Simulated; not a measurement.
# O8Ag6As2, r2SCAN: a self-consistent calculation at fixed positions

Program: an electronic-structure code (development build), plane waves with its own PAW datasets. The cell matches entry 1510036 of the Crystallography Open Database, at 0.974 times its volume per atom.

## Input

Lengths are in Å, energies in eV and positions fractional. Keys for the starting density, mixing and convergence are left out.

```yaml
crystal:
  lattice:
    - [6.063714, 0.0, 0.0]
    - [0.0, 6.063714, 0.0]
    - [0.0, 0.0, 6.063714]
  atoms:
    - { symbol: O, position: [0.35, 0.35, 0.35] }
    - { symbol: O, position: [0.85, 0.15, 0.15] }
    - { symbol: O, position: [0.65, 0.65, 0.35] }
    - { symbol: O, position: [0.15, 0.85, 0.15] }
    - { symbol: O, position: [0.35, 0.65, 0.65] }
    - { symbol: O, position: [0.85, 0.85, 0.85] }
    - { symbol: O, position: [0.65, 0.35, 0.65] }
    - { symbol: O, position: [0.15, 0.15, 0.85] }
    - { symbol: Ag, position: [0.5, 0.25, 0.0] }
    - { symbol: Ag, position: [0.75, 0.0, 0.5] }
    - { symbol: Ag, position: [0.5, 0.75, 0.0] }
    - { symbol: Ag, position: [0.25, 0.0, 0.5] }
    - { symbol: Ag, position: [0.0, 0.5, 0.25] }
    - { symbol: Ag, position: [0.0, 0.5, 0.75] }
    - { symbol: As, position: [0.0, 0.0, 0.0] }
    - { symbol: As, position: [0.5, 0.5, 0.5] }
kpoints:
  mp_grid: { grid: [3, 3, 3], shift: [0.0, 0.0, 0.0] }
magnetization:
  spin_polarized: false
scf:
  occupations: { method: fermi_dirac }
  lower_state_search: "off"
hamiltonian:
  pseudopotentials: { kind: paw }
  xc: r2scan
basis:
  ecutwfc: 500
```

## Result

- Free energy: -59889.8716 eV per cell, -3743.1170 eV per atom (its zero depends on the PAW datasets)
- Energy extrapolated to zero smearing: -59889.8658 eV per cell
- Valence electrons: 192
- k-points at the start of the run: 4
- Spin: not polarised

Electrons near each atom are the smooth valence density's integral over a sphere (radii in Å: O 0.95, Ag 1.40, As 1.40). The spheres may overlap, only waves up to 11 Å⁻¹ are summed, and the values aren't ionic charges.

| Atom | Electrons |
|---|---|
| O 1 | 5.94 |
| O 2 | 5.94 |
| O 3 | 5.94 |
| O 4 | 5.94 |
| O 5 | 5.94 |
| O 6 | 5.94 |
| O 7 | 5.94 |
| O 8 | 5.94 |
| Ag 9 | 17.89 |
| Ag 10 | 17.89 |
| Ag 11 | 17.89 |
| Ag 12 | 17.89 |
| Ag 13 | 17.89 |
| Ag 14 | 17.89 |
| As 15 | 18.82 |
| As 16 | 18.82 |

Long-wave Fourier components of the smooth valence density, as its integral over the cell times exp(-iG·r), in electrons:

| h k l | d, Å | Re | Im |
|---|---|---|---|
| 0 1 1 | 4.288 | 7.38 | 0.00 |
| 0 1 -1 | 4.288 | 7.38 | 0.00 |
| 1 0 1 | 4.288 | 7.38 | 0.00 |
| 1 0 -1 | 4.288 | 7.38 | 0.00 |
| 1 1 0 | 4.288 | 7.38 | 0.00 |
| 1 -1 0 | 4.288 | 7.38 | 0.00 |
| 0 0 2 | 3.032 | 34.2 | 0.00 |
| 0 2 0 | 3.032 | 34.2 | 0.00 |
| 2 0 0 | 3.032 | 34.2 | 0.00 |
| 0 1 2 | 2.712 | 47.0 | 0.00 |
| 0 1 -2 | 2.712 | 47.0 | 0.00 |
| 0 2 1 | 2.712 | -47.0 | 0.00 |
| 0 2 -1 | 2.712 | -47.0 | 0.00 |
| 1 0 2 | 2.712 | -47.0 | 0.00 |

This state isn't known to be the ground state.
